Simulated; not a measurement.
# P2Ni2Sr, PBE: a self-consistent calculation at fixed positions

Program: an electronic-structure code (development build), plane waves with its own PAW datasets. The cell is a slab in vacuum. It was generated, and needn't be a real material.

## Input

Lengths are in Å, energies in eV and positions fractional. Keys for the starting density, mixing and convergence are left out.

```yaml
crystal:
  lattice:
    - [5.739812, 0.0, 0.0]
    - [1.468921, -3.768398, 0.0]
    - [0.0, 0.0, 14.132786]
  atoms:
    - { symbol: P, position: [0.505901, 0.253843, 0.233084] }
    - { symbol: P, position: [0.784423, 0.602332, 0.033678] }
    - { symbol: Ni, position: [0.565709, 0.216075, 0.070394] }
    - { symbol: Ni, position: [0.711929, 0.661008, 0.204084] }
    - { symbol: Sr, position: [0.132173, 0.943073, 0.133277] }
kpoints:
  mp_grid: { grid: [4, 5, 1], shift: [0.0, 0.5, 0.0] }
magnetization:
  spin_polarized: false
scf:
  occupations: { method: fermi_dirac }
  lower_state_search: "off"
hamiltonian:
  pseudopotentials: { kind: paw }
  xc: pbe
basis:
  ecutwfc: 420
```

## Result

- Free energy: -16735.5485 eV per cell, -3347.1097 eV per atom (its zero depends on the PAW datasets)
- Energy extrapolated to zero smearing: -16735.4566 eV per cell
- Valence electrons: 56
- k-points at the start of the run: 11
- Spin: not polarised

Electrons near each atom are the smooth valence density's integral over a sphere (radii in Å: P 1.39, Ni 1.38, Sr 1.40). The spheres may overlap, only waves up to 11 Å⁻¹ are summed, and the values aren't ionic charges.

| Atom | Electrons |
|---|---|
| P 1 | 4.42 |
| P 2 | 4.35 |
| Ni 3 | 17.51 |
| Ni 4 | 17.51 |
| Sr 5 | 8.06 |

Long-wave Fourier components of the smooth valence density, as the integral over the cell of the density times exp(-iG·r), in electrons:

| h k l | d, Å | Re | Im |
|---|---|---|---|
| 0 0 1 | 14.133 | 32.6 | -37.4 |
| 0 0 2 | 7.066 | -4.61 | -33.3 |
| 1 0 0 | 5.348 | -16.8 | 20.7 |
| 1 0 1 | 5.002 | 3.88 | 19.9 |
| 1 0 -1 | 5.002 | -25.6 | 0.42 |
| 0 0 3 | 4.711 | -12.3 | -8.08 |
| 1 0 2 | 4.264 | 6.81 | 3.48 |
| 1 0 -2 | 4.264 | -12.3 | -14.6 |
| 1 1 0 | 3.798 | -4.15 | 2.23 |
| 0 1 0 | 3.768 | -1.51 | -0.97 |
| 1 1 1 | 3.667 | -2.47 | 12.2 |
| 1 1 -1 | 3.667 | 4.88 | 1.86 |
| 0 1 1 | 3.641 | 7.22 | -4.21 |
| 0 1 -1 | 3.641 | -2.96 | -9.70 |

This state isn't known to be the ground state. Spin polarisation was switched off, and a magnetic state may lie much lower.
